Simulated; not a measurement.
# Be7Te7, r2SCAN: a self-consistent calculation at fixed positions

Program: an electronic-structure code (development build), plane waves with its own PAW datasets. The cell is a slab in vacuum. It was generated, and needn't be a real material.

## Input

Lengths are in Å, energies in eV and positions fractional. Keys for the starting density, mixing and convergence are left out.

```yaml
crystal:
  lattice:
    - [3.983633, 0.0, 0.0]
    - [-0.008498, 5.620712, 0.0]
    - [0.0, 0.0, 29.0279888]
  atoms:
    - { symbol: Be, position: [0.820951, 0.235588, 0.29282084] }
    - { symbol: Be, position: [0.241317, 0.736461, 0.36997209] }
    - { symbol: Be, position: [0.758542, 0.22502, 0.429868] }
    - { symbol: Be, position: [0.196958, 0.712662, 0.49385122] }
    - { symbol: Be, position: [0.739142, 0.248079, 0.56763572] }
    - { symbol: Be, position: [0.246982, 0.713952, 0.63662311] }
    - { symbol: Be, position: [0.794214, 0.245005, 0.70717916] }
    - { symbol: Te, position: [0.302732, 0.505047, 0.29524093] }
    - { symbol: Te, position: [0.697412, 0.00084, 0.35589135] }
    - { symbol: Te, position: [0.269845, 0.504288, 0.43200897] }
    - { symbol: Te, position: [0.787277, 0.957534, 0.50975323] }
    - { symbol: Te, position: [0.31493, 0.506869, 0.57624848] }
    - { symbol: Te, position: [0.789793, 0.987225, 0.63466849] }
    - { symbol: Te, position: [0.273968, 0.517291, 0.70522785] }
kpoints:
  mp_grid: { grid: [5, 3, 1], shift: [0.0, 0.5, 0.0] }
magnetization:
  spin_polarized: false
scf:
  occupations: { method: fermi_dirac }
  lower_state_search: "off"
hamiltonian:
  pseudopotentials: { kind: paw }
  xc: r2scan
efield:
  axis: 3
  dipole_correction: true
basis:
  ecutwfc: 500
```

## Result

- Free energy: -49618.1292 eV per cell, -3544.1521 eV per atom (its zero depends on the PAW datasets)
- Energy extrapolated to zero smearing: -49618.1287 eV per cell
- Valence electrons: 126
- k-points at the start of the run: 8
- Spin: not polarised

Electrons near each atom are the smooth valence density's integral over a sphere (radii in Å: Be 1.31, Te 1.40). The spheres may overlap, only waves up to 11 Å⁻¹ are summed, and the values aren't ionic charges.

| Atom | Electrons |
|---|---|
| Be 1 | 1.64 |
| Be 2 | 1.94 |
| Be 3 | 1.56 |
| Be 4 | 2.11 |
| Be 5 | 1.97 |
| Be 6 | 2.27 |
| Be 7 | 1.45 |
| Te 8 | 14.19 |
| Te 9 | 14.29 |
| Te 10 | 14.41 |
| Te 11 | 14.31 |
| Te 12 | 14.40 |
| Te 13 | 14.26 |
| Te 14 | 14.25 |

Long-wave Fourier components of the smooth valence density, as its integral over the cell times exp(-iG·r), in electrons:

| h k l | d, Å | Re | Im |
|---|---|---|---|
| 0 0 1 | 29.028 | -82.9 | 1.09 |
| 0 0 2 | 14.514 | 3.43 | -3.01 |
| 0 0 3 | 9.676 | 30.3 | 5.15 |
| 0 0 4 | 7.257 | -7.99 | -5.60 |
| 0 0 5 | 5.806 | -14.9 | 3.01 |
| 0 1 0 | 5.621 | -14.5 | 6.28 |
| 0 1 1 | 5.518 | -0.32 | -6.07 |
| 0 1 -1 | 5.518 | 4.02 | -4.93 |
| 0 1 2 | 5.241 | 16.0 | 2.85 |
| 0 1 -2 | 5.241 | 11.8 | 4.32 |
| 0 1 3 | 4.860 | -4.27 | 1.89 |
| 0 1 -3 | 4.860 | -3.35 | -5.35 |
| 0 0 6 | 4.838 | 5.29 | 1.44 |
| 0 1 4 | 4.444 | -16.5 | -4.65 |

This state isn't known to be the ground state.
